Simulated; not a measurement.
# Nb4Ni4Ge3In, PBE: a self-consistent calculation at fixed positions

Program: an electronic-structure code (development build), plane waves with its own PAW datasets. The cell is a crystal's, with a point defect. It was generated, and needn't be a real material.

## Input

Lengths are in Å, energies in eV and positions fractional. Keys for the starting density, mixing and convergence are left out.

```yaml
crystal:
  lattice:
    - [6.247321, -0.102267, 0.002519]
    - [-0.061067, 3.837854, -0.006838]
    - [0.002881, -0.013095, 7.287713]
  atoms:
    - { symbol: Nb, position: [0.00128, 0.276337, 0.683191] }
    - { symbol: Nb, position: [0.45662, 0.685597, 0.157215] }
    - { symbol: Nb, position: [0.541317, 0.249297, 0.840379] }
    - { symbol: Nb, position: [0.985376, 0.779614, 0.293358] }
    - { symbol: Ni, position: [0.156564, 0.300488, 0.065315] }
    - { symbol: Ni, position: [0.307443, 0.770034, 0.573872] }
    - { symbol: Ni, position: [0.624284, 0.180757, 0.46192] }
    - { symbol: Ni, position: [0.79429, 0.781451, 0.921468] }
    - { symbol: Ge, position: [0.272632, 0.25808, 0.366018] }
    - { symbol: In, position: [0.249063, 0.730366, 0.883335] }
    - { symbol: Ge, position: [0.823221, 0.249692, 0.129434] }
    - { symbol: Ge, position: [0.769243, 0.689767, 0.592771] }
kpoints:
  mp_grid: { grid: [3, 5, 3], shift: [0.5, 0.5, 0.5] }
magnetization:
  spin_polarized: false
scf:
  occupations: { method: fermi_dirac }
  lower_state_search: "off"
hamiltonian:
  pseudopotentials: { kind: paw }
  xc: pbe
basis:
  ecutwfc: 420
```

## Result

- Free energy: -60049.4903 eV per cell, -5004.1242 eV per atom (its zero depends on the PAW datasets)
- Energy extrapolated to zero smearing: -60049.3429 eV per cell
- Valence electrons: 179
- k-points at the start of the run: 23
- Spin: not polarised

Electrons near each atom are the smooth valence density's integral over a sphere (radii in Å: Nb 1.40, Ni 1.38, Ge 1.40, In 1.40). The spheres may overlap, only waves up to 11 Å⁻¹ are summed, and the values aren't ionic charges.

| Atom | Electrons |
|---|---|
| Nb 1 | 11.45 |
| Nb 2 | 11.58 |
| Nb 3 | 11.45 |
| Nb 4 | 11.57 |
| Ni 5 | 18.54 |
| Ni 6 | 17.90 |
| Ni 7 | 17.87 |
| Ni 8 | 18.04 |
| Ge 9 | 13.57 |
| In 10 | 12.47 |
| Ge 11 | 13.71 |
| Ge 12 | 13.64 |

Long-wave Fourier components of the smooth valence density, as its integral over the cell times exp(-iG·r), in electrons:

| h k l | d, Å | Re | Im |
|---|---|---|---|
| 0 0 1 | 7.288 | 1.68 | 0.24 |
| 1 0 0 | 6.245 | 2.18 | -0.85 |
| 1 0 1 | 4.744 | 7.34 | -2.47 |
| 1 0 -1 | 4.740 | 21.9 | 4.72 |
| 0 1 0 | 3.836 | -2.42 | -1.64 |
| 0 0 2 | 3.644 | 24.5 | -6.66 |
| 0 1 -1 | 3.400 | 13.2 | -1.57 |
| 0 1 1 | 3.390 | -29.0 | -1.36 |
| 1 -1 0 | 3.317 | -2.52 | 8.56 |
| 1 1 0 | 3.223 | -5.57 | 6.81 |
| 1 0 2 | 3.148 | -12.2 | -8.06 |
| 1 0 -2 | 3.146 | -6.47 | 15.1 |
| 2 0 0 | 3.123 | -34.3 | 4.16 |
| 1 -1 1 | 3.023 | 23.9 | 11.8 |

This state isn't known to be the ground state.
